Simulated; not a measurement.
# BrI2NLi5, r2SCAN: a self-consistent calculation at fixed positions

Program: an electronic-structure code (development build), plane waves with its own PAW datasets. The cell is a crystal's, with a point defect. It was generated, and needn't be a real material.

## Input

Lengths are in Å, energies in eV and positions fractional. Keys for the starting density, mixing and convergence are left out.

```yaml
crystal:
  lattice:
    - [-0.000205, 4.649799, 4.648216]
    - [4.64896, -9.4e-05, 4.648105]
    - [4.648042, 4.64877, 0.000824]
  atoms:
    - { symbol: Br, position: [0.989291, 0.996967, 0.995842] }
    - { symbol: I, position: [0.730614, 0.755176, 0.760135] }
    - { symbol: I, position: [0.237237, 0.246706, 0.266734] }
    - { symbol: "N", position: [0.480605, 0.514104, 0.505824] }
    - { symbol: Li, position: [0.684029, 0.313591, 0.693166] }
    - { symbol: Li, position: [0.694212, 0.300005, 0.329516] }
    - { symbol: Li, position: [0.331976, 0.673035, 0.314693] }
    - { symbol: Li, position: [0.689649, 0.696616, 0.295314] }
    - { symbol: Li, position: [0.336797, 0.300611, 0.667999] }
kpoints:
  mp_grid: { grid: [4, 4, 4], shift: [0.0, 0.0, 0.0] }
magnetization:
  spin_polarized: false
scf:
  occupations: { method: fermi_dirac }
  lower_state_search: "off"
hamiltonian:
  pseudopotentials: { kind: paw }
  xc: r2scan
basis:
  ecutwfc: 500
```

## Result

- Free energy: -19265.5759 eV per cell, -2140.6195 eV per atom (its zero depends on the PAW datasets)
- Energy extrapolated to zero smearing: -19265.4688 eV per cell
- Valence electrons: 61
- k-points at the start of the run: 36
- Spin: not polarised

Electrons near each atom are the smooth valence density's integral over a sphere (radii in Å: Br 1.40, I 1.40, N 1.02, Li 1.40). The spheres may overlap, only waves up to 11 Å⁻¹ are summed, and the values aren't ionic charges.

| Atom | Electrons |
|---|---|
| Br 1 | 6.08 |
| I 2 | 15.07 |
| I 3 | 15.07 |
| N 4 | 4.93 |
| Li 5 | 3.09 |
| Li 6 | 3.08 |
| Li 7 | 3.79 |
| Li 8 | 3.08 |
| Li 9 | 3.49 |

Long-wave Fourier components of the smooth valence density, as its integral over the cell times exp(-iG·r), in electrons:

| h k l | d, Å | Re | Im |
|---|---|---|---|
| 1 0 0 | 5.368 | -4.96 | 2.16 |
| 0 1 0 | 5.368 | -2.86 | -1.75 |
| 1 1 1 | 5.368 | -3.69 | -1.43 |
| 0 0 1 | 5.367 | -4.67 | -1.81 |
| 1 0 1 | 4.649 | -13.5 | 0.46 |
| 0 1 1 | 4.649 | -9.92 | 4.36 |
| 1 1 0 | 4.648 | -13.5 | -1.68 |
| 1 -1 0 | 3.288 | 28.9 | 2.01 |
| 2 1 1 | 3.287 | 25.9 | 3.63 |
| 1 2 1 | 3.287 | 28.7 | 1.44 |
| 1 1 2 | 3.287 | 29.1 | 1.05 |
| 0 1 -1 | 3.287 | 25.6 | 1.96 |
| 1 0 -1 | 3.287 | 28.9 | 3.73 |
| 2 0 1 | 2.804 | 1.58 | 1.25 |

This state isn't known to be the ground state.
